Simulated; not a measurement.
# Tl8Se4Ca2, LDA: a self-consistent calculation at fixed positions

Program: an electronic-structure code (development build), plane waves with its own PAW datasets. The cell is a known structure type with other elements put in, then strained and with its atoms displaced. It was generated, and needn't be a real material.

## Input

Lengths are in Å, energies in eV and positions fractional. Keys for the starting density, mixing and convergence are left out.

```yaml
crystal:
  lattice:
    - [7.310429, 0.016023, -0.038087]
    - [0.010851, 4.95424, 0.017121]
    - [-1.876134, 0.027469, 9.323878]
  atoms:
    - { symbol: Tl, position: [0.655468, 0.253883, 0.078078] }
    - { symbol: Tl, position: [0.358241, 0.723555, 0.939017] }
    - { symbol: Tl, position: [0.164714, 0.240067, 0.066161] }
    - { symbol: Tl, position: [0.869498, 0.7794, 0.923222] }
    - { symbol: Se, position: [0.357919, 0.252334, 0.873917] }
    - { symbol: Se, position: [0.653003, 0.763891, 0.110558] }
    - { symbol: Ca, position: [0.727491, 0.237981, 0.417489] }
    - { symbol: Ca, position: [0.254695, 0.74461, 0.574005] }
    - { symbol: Tl, position: [0.56668, 0.269169, 0.711535] }
    - { symbol: Tl, position: [0.466805, 0.704903, 0.303621] }
    - { symbol: Tl, position: [0.047854, 0.23484, 0.686374] }
    - { symbol: Tl, position: [0.921412, 0.745267, 0.307442] }
    - { symbol: Se, position: [0.86226, 0.22884, 0.875154] }
    - { symbol: Se, position: [0.130929, 0.751618, 0.127527] }
kpoints:
  mp_grid: { grid: [3, 4, 2], shift: [0.0, 0.5, 0.5] }
magnetization:
  spin_polarized: false
scf:
  occupations: { method: fermi_dirac }
  lower_state_search: "off"
hamiltonian:
  pseudopotentials: { kind: paw }
  xc: lda
basis:
  ecutwfc: 420
```

## Result

- Free energy: -114240.5852 eV per cell, -8160.0418 eV per atom (its zero depends on the PAW datasets)
- Energy extrapolated to zero smearing: -114240.4681 eV per cell
- Valence electrons: 188
- k-points at the start of the run: 12
- Spin: not polarised

Electrons near each atom are the smooth valence density's integral over a sphere (radii in Å: Tl 1.40, Se 1.40, Ca 1.40). The spheres may overlap, only waves up to 11 Å⁻¹ are summed, and the values aren't ionic charges.

| Atom | Electrons |
|---|---|
| Tl 1 | 11.73 |
| Tl 2 | 11.75 |
| Tl 3 | 11.69 |
| Tl 4 | 11.81 |
| Se 5 | 15.68 |
| Se 6 | 15.77 |
| Ca 7 | 8.48 |
| Ca 8 | 8.40 |
| Tl 9 | 11.63 |
| Tl 10 | 11.50 |
| Tl 11 | 11.56 |
| Tl 12 | 11.61 |
| Se 13 | 15.79 |
| Se 14 | 15.53 |

Long-wave Fourier components of the smooth valence density, as its integral over the cell times exp(-iG·r), in electrons:

| h k l | d, Å | Re | Im |
|---|---|---|---|
| 0 0 1 | 9.314 | 55.2 | 0.16 |
| 1 0 0 | 7.159 | -0.13 | 4.41 |
| 1 0 -1 | 6.329 | -9.06 | -1.91 |
| 1 0 1 | 5.191 | 9.08 | 0.89 |
| 0 1 0 | 4.954 | 0.40 | -0.52 |
| 0 0 2 | 4.657 | 4.13 | 1.12 |
| 0 1 1 | 4.386 | 51.5 | 2.51 |
| 0 1 -1 | 4.362 | -45.1 | -2.38 |
| 1 0 -2 | 4.324 | 12.5 | -1.27 |
| 1 1 0 | 4.085 | 18.1 | 6.33 |
| 1 -1 0 | 4.063 | -3.85 | 2.34 |
| 1 1 -1 | 3.902 | -11.6 | 0.50 |
| 1 -1 -1 | 3.900 | 15.4 | 1.57 |
| 1 1 1 | 3.598 | -9.41 | 6.86 |

This state isn't known to be the ground state.
